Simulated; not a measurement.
# Co4Br8, r2SCAN: a self-consistent calculation at fixed positions

Program: an electronic-structure code (development build), plane waves with its own PAW datasets. The cell is a known structure type with other elements put in, then strained and with its atoms displaced. It was generated, and needn't be a real material.

## Input

Lengths are in Å, energies in eV and positions fractional. Keys for the starting density, mixing and convergence are left out.

```yaml
crystal:
  lattice:
    - [6.636721, -0.024349, -0.030461]
    - [-0.024349, 6.613689, 0.043882]
    - [-0.030461, 0.043882, 6.649284]
  atoms:
    - { symbol: Co, position: [0.996665, 0.998158, 0.000751] }
    - { symbol: Co, position: [0.494265, 0.998663, 0.500577] }
    - { symbol: Co, position: [0.504042, 0.495881, 0.002678] }
    - { symbol: Co, position: [0.009762, 0.493903, 0.501358] }
    - { symbol: Br, position: [0.385966, 0.375631, 0.386187] }
    - { symbol: Br, position: [0.116327, 0.619858, 0.887093] }
    - { symbol: Br, position: [0.880687, 0.113678, 0.619396] }
    - { symbol: Br, position: [0.615426, 0.888431, 0.119859] }
    - { symbol: Br, position: [0.611983, 0.606636, 0.61075] }
    - { symbol: Br, position: [0.893858, 0.383815, 0.119445] }
    - { symbol: Br, position: [0.110872, 0.886915, 0.389381] }
    - { symbol: Br, position: [0.379398, 0.107274, 0.884263] }
kpoints:
  mp_grid: { grid: [3, 3, 3], shift: [0.0, 0.5, 0.0] }
magnetization:
  spin_polarized: false
scf:
  occupations: { method: cold, width: 0.0218 }
  lower_state_search: "off"
hamiltonian:
  pseudopotentials: { kind: paw }
  xc: r2scan
basis:
  ecutwfc: 500
```

## Result

- Free energy: -42862.4800 eV per cell, -3571.8733 eV per atom (its zero depends on the PAW datasets)
- Energy extrapolated to zero smearing: -42862.4800 eV per cell
- Valence electrons: 124
- k-points at the start of the run: 14
- Spin: not polarised

Electrons near each atom are the smooth valence density's integral over a sphere (radii in Å: Co 1.39, Br 1.40). The spheres may overlap, only waves up to 11 Å⁻¹ are summed, and the values aren't ionic charges.

| Atom | Electrons |
|---|---|
| Co 1 | 15.90 |
| Co 2 | 15.90 |
| Co 3 | 15.85 |
| Co 4 | 15.88 |
| Br 5 | 6.06 |
| Br 6 | 6.05 |
| Br 7 | 6.05 |
| Br 8 | 6.04 |
| Br 9 | 6.04 |
| Br 10 | 6.05 |
| Br 11 | 6.05 |
| Br 12 | 6.05 |

Long-wave Fourier components of the smooth valence density, as the integral over the cell of the density times exp(-iG·r), in electrons:

| h k l | d, Å | Re | Im |
|---|---|---|---|
| 0 0 1 | 6.649 | -0.32 | -0.27 |
| 1 0 0 | 6.636 | 0.21 | -1.05 |
| 0 1 0 | 6.613 | 0.56 | -0.96 |
| 0 1 1 | 4.720 | 0.02 | 0.77 |
| 1 0 -1 | 4.718 | 0.17 | 1.47 |
| 1 -1 0 | 4.702 | -0.02 | 0.19 |
| 1 0 1 | 4.676 | 0.66 | 1.87 |
| 1 1 0 | 4.668 | 0.07 | 0.24 |
| 0 1 -1 | 4.658 | 0.40 | 0.35 |
| 1 -1 -1 | 3.868 | 41.3 | -0.60 |
| 1 1 1 | 3.825 | 41.9 | 0.93 |
| 1 1 -1 | 3.815 | 41.7 | 0.22 |
| 1 -1 1 | 3.810 | 41.7 | -1.59 |
| 0 0 2 | 3.324 | 55.4 | -0.95 |

This state isn't known to be the ground state. Spin polarisation was switched off, and a magnetic state may lie much lower.
